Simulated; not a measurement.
# VAs2Ni2O8, r2SCAN: a self-consistent calculation at fixed positions

Program: an electronic-structure code (development build), plane waves with its own PAW datasets. The cell is a known structure type with other elements put in, at an estimated volume. It was generated, and needn't be a real material.

## Input

Lengths are in Å, energies in eV and positions fractional. Keys for the starting density, mixing and convergence are left out.

```yaml
crystal:
  lattice:
    - [4.62581858, 0.0, 0.0]
    - [-2.31290978, 4.00608034, 0.0]
    - [-2.31290978, 1.33536044, 7.362021]
  atoms:
    - { symbol: V, position: [0.0, 0.0, 0.0] }
    - { symbol: As, position: [0.427, 0.573, 0.281] }
    - { symbol: As, position: [0.573, 0.427, 0.719] }
    - { symbol: Ni, position: [0.167, 0.833, 0.501] }
    - { symbol: Ni, position: [0.833, 0.167, 0.499] }
    - { symbol: O, position: [0.355, 0.645, 0.065] }
    - { symbol: O, position: [0.645, 0.355, 0.935] }
    - { symbol: O, position: [0.441, 0.215, 0.339] }
    - { symbol: O, position: [0.785, 0.887, 0.339] }
    - { symbol: O, position: [0.113, 0.559, 0.339] }
    - { symbol: O, position: [0.559, 0.785, 0.661] }
    - { symbol: O, position: [0.215, 0.113, 0.661] }
    - { symbol: O, position: [0.887, 0.441, 0.661] }
kpoints:
  mp_grid: { grid: [5, 5, 3], shift: [0.0, 0.0, 0.0] }
magnetization:
  spin_polarized: false
scf:
  occupations: { method: cold, width: 0.1319 }
  lower_state_search: "off"
hamiltonian:
  pseudopotentials: { kind: paw }
  xc: r2scan
basis:
  ecutwfc: 500
```

## Result

- Free energy: -28872.5920 eV per cell, -2220.9686 eV per atom (its zero depends on the PAW datasets)
- Energy extrapolated to zero smearing: -28872.5896 eV per cell
- Valence electrons: 127
- k-points at the start of the run: 38
- Spin: not polarised

Electrons near each atom are the smooth valence density's integral over a sphere (radii in Å: V 1.40, As 1.40, Ni 1.38, O 0.95). The spheres may overlap, only waves up to 11 Å⁻¹ are summed, and the values aren't ionic charges.

| Atom | Electrons |
|---|---|
| V 1 | 11.29 |
| As 2 | 18.25 |
| As 3 | 18.25 |
| Ni 4 | 18.63 |
| Ni 5 | 18.63 |
| O 6 | 5.88 |
| O 7 | 5.88 |
| O 8 | 5.97 |
| O 9 | 5.97 |
| O 10 | 5.97 |
| O 11 | 5.97 |
| O 12 | 5.97 |
| O 13 | 5.97 |

Long-wave Fourier components of the smooth valence density, as its integral over the cell times exp(-iG·r), in electrons:

| h k l | d, Å | Re | Im |
|---|---|---|---|
| 0 0 1 | 7.362 | -35.1 | 0.00 |
| 1 0 0 | 3.942 | -1.61 | 0.00 |
| 0 1 0 | 3.942 | -1.61 | 0.00 |
| 1 -1 -1 | 3.942 | -1.61 | 0.00 |
| 0 1 1 | 3.766 | 5.43 | 0.00 |
| 1 0 -1 | 3.766 | 5.43 | 0.00 |
| 1 -1 0 | 3.766 | 5.43 | 0.00 |
| 0 0 2 | 3.681 | 12.2 | 0.00 |
| 1 0 1 | 3.243 | -19.3 | 0.00 |
| 0 1 -1 | 3.243 | -19.3 | 0.00 |
| 1 -1 -2 | 3.243 | -19.3 | 0.00 |
| 0 1 2 | 2.967 | 35.7 | 0.00 |
| 1 0 -2 | 2.967 | 35.7 | 0.00 |
| 1 -1 1 | 2.967 | 35.7 | 0.00 |

This state isn't known to be the ground state.
